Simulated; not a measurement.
# NBrH4SrZnO2, PBE: a self-consistent calculation at fixed positions

Program: an electronic-structure code (development build), plane waves with its own PAW datasets. The cell is a stack of two films. It was generated, and needn't be a real material.

## Input

Lengths are in Å, energies in eV and positions fractional. Keys for the starting density, mixing and convergence are left out.

```yaml
crystal:
  lattice:
    - [5.861127, -0.015845, 0.039662]
    - [-0.010474, 3.84826, -0.011986]
    - [0.04493, -0.020541, 6.67944]
  atoms:
    - { symbol: "N", position: [0.61563, 0.714668, 0.241453] }
    - { symbol: Br, position: [0.141578, 0.219353, 0.226013] }
    - { symbol: H, position: [0.780411, 0.849963, 0.220926] }
    - { symbol: H, position: [0.638281, 0.538476, 0.365473] }
    - { symbol: H, position: [0.515212, 0.851183, 0.242745] }
    - { symbol: H, position: [0.647123, 0.583418, 0.101417] }
    - { symbol: Sr, position: [0.374729, 0.116607, 0.635586] }
    - { symbol: Zn, position: [0.893097, 0.63091, 0.620539] }
    - { symbol: O, position: [0.135665, 0.622922, 0.82614] }
    - { symbol: O, position: [0.613498, 0.594386, 0.823189] }
kpoints:
  mp_grid: { grid: [3, 5, 3], shift: [0.0, 0.5, 0.0] }
magnetization:
  spin_polarized: false
scf:
  occupations: { method: fermi_dirac }
  lower_state_search: "off"
hamiltonian:
  pseudopotentials: { kind: paw }
  xc: pbe
basis:
  ecutwfc: 420
```

## Result

- Free energy: -11227.5808 eV per cell, -1122.7581 eV per atom (its zero depends on the PAW datasets)
- Energy extrapolated to zero smearing: -11227.5451 eV per cell
- Valence electrons: 50
- k-points at the start of the run: 23
- Spin: not polarised

Electrons near each atom are the smooth valence density's integral over a sphere (radii in Å: N 1.02, Br 1.40, H 0.66, Sr 1.40, Zn 1.40, O 0.95). The spheres may overlap, only waves up to 11 Å⁻¹ are summed, and the values aren't ionic charges.

| Atom | Electrons |
|---|---|
| N 1 | 5.74 |
| Br 2 | 6.01 |
| H 3 | 0.79 |
| H 4 | 0.84 |
| H 5 | 1.50 |
| H 6 | 0.82 |
| Sr 7 | 8.01 |
| Zn 8 | 11.17 |
| O 9 | 5.44 |
| O 10 | 5.45 |

Long-wave Fourier components of the smooth valence density, as its integral over the cell times exp(-iG·r), in electrons:

| h k l | d, Å | Re | Im |
|---|---|---|---|
| 0 0 1 | 6.679 | -6.44 | 10.9 |
| 1 0 0 | 5.861 | 1.00 | 1.22 |
| 1 0 1 | 4.435 | -2.26 | 0.73 |
| 1 0 -1 | 4.376 | -2.82 | -4.40 |
| 0 1 0 | 3.848 | -10.5 | 10.8 |
| 0 1 -1 | 3.343 | 4.31 | 7.95 |
| 0 0 2 | 3.339 | -14.0 | -7.77 |
| 0 1 1 | 3.325 | -7.06 | -7.37 |
| 1 -1 0 | 3.225 | 6.13 | -10.0 |
| 1 1 0 | 3.209 | -16.4 | -5.58 |
| 2 0 0 | 2.930 | 1.52 | -3.21 |
| 1 0 2 | 2.918 | 4.70 | -3.44 |
| 1 -1 1 | 2.918 | 13.9 | 2.77 |
| 1 1 1 | 2.895 | 2.60 | -4.85 |

This state isn't known to be the ground state.
